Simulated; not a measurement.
# H2Pd2, a composed functional: a self-consistent calculation at fixed positions

Program: an electronic-structure code (development build), plane waves with its own PAW datasets. The cell is strained, with displaced atoms. It was generated, and needn't be a real material.

## Input

Lengths are in Å, energies in eV and positions fractional. Keys for the starting density, mixing and convergence are left out.

```yaml
crystal:
  lattice:
    - [-2.084547, 4.006524, 2.032901]
    - [2.133262, 0.022296, 2.037024]
    - [2.128024, 2.011233, 0.027534]
  atoms:
    - { symbol: H, position: [0.977342, 0.028929, 0.971913] }
    - { symbol: H, position: [0.504897, 0.496582, 0.00487] }
    - { symbol: Pd, position: [0.252261, 0.713956, 0.473508], spin: 1.0 }
    - { symbol: Pd, position: [0.752351, 0.26766, 0.488012], spin: 1.0 }
kpoints:
  mp_grid: { grid: [2, 4, 5], shift: [0, 0, 0] }
magnetization:
  spin_polarized: true
scf:
  occupations: { method: fermi_dirac }
hamiltonian:
  pseudopotentials: { kind: paw }
  xc: { exchange: pbesol, correlation: pbesol, exx: { coeff: 0.257 } }
basis:
  ecutwfc: 420
```

## Result

The hybrid ran on the mesh above. Its free energy and density were then corrected to a 4×7×8 mesh, by adding the change that a PBEsol run showed between the two meshes.

- Free energy: -13887.8703 eV per cell, -3471.9676 eV per atom (its zero depends on the PAW datasets)
- Valence electrons: 38
- k-points at the start of the run: 22
- Spin: collinear
- Total spin moment of the cell: about 0.1 μB

Electrons near each atom are the smooth valence density's integral over a sphere (radii in Å: H 0.66, Pd 1.40). The spheres may overlap, only waves up to 11 Å⁻¹ are summed, and the values aren't ionic charges. The spin moments are the program's own, from other spheres that don't overlap.

| Atom | Electrons | Spin moment, μB |
|---|---|---|
| H 1 | 0.60 | 0.00 |
| H 2 | 0.59 | 0.00 |
| Pd 3 | 17.44 | 0.02 |
| Pd 4 | 17.50 | 0.02 |

Long-wave Fourier components of the smooth valence density, as the integral over the cell of the density times exp(-iG·r), in electrons:

| h k l | d, Å | Re | Im |
|---|---|---|---|
| 1 0 0 | 4.708 | 0.00 | 0.12 |
| 0 1 1 | 2.550 | 4.24 | 0.76 |
| 0 1 0 | 2.445 | -3.25 | -0.28 |
| 1 0 1 | 2.422 | -0.89 | 0.10 |
| 1 1 1 | 2.391 | -17.2 | -2.96 |
| 1 -1 0 | 2.355 | -17.3 | 1.46 |
| 2 0 0 | 2.354 | -17.6 | 0.65 |
| 0 0 1 | 2.348 | -17.3 | -2.15 |
| 1 -1 -1 | 2.118 | 16.2 | -2.98 |
| 1 1 0 | 2.022 | 15.6 | 0.63 |
| 2 0 1 | 2.002 | 15.4 | 1.49 |
| 1 0 -1 | 1.881 | 0.61 | -0.09 |
| 2 -1 0 | 1.878 | 2.21 | -0.01 |
| 2 1 1 | 1.869 | -2.82 | -0.30 |

This state isn't known to be the ground state. The atoms' spin moments are those before the correction to the finer mesh.
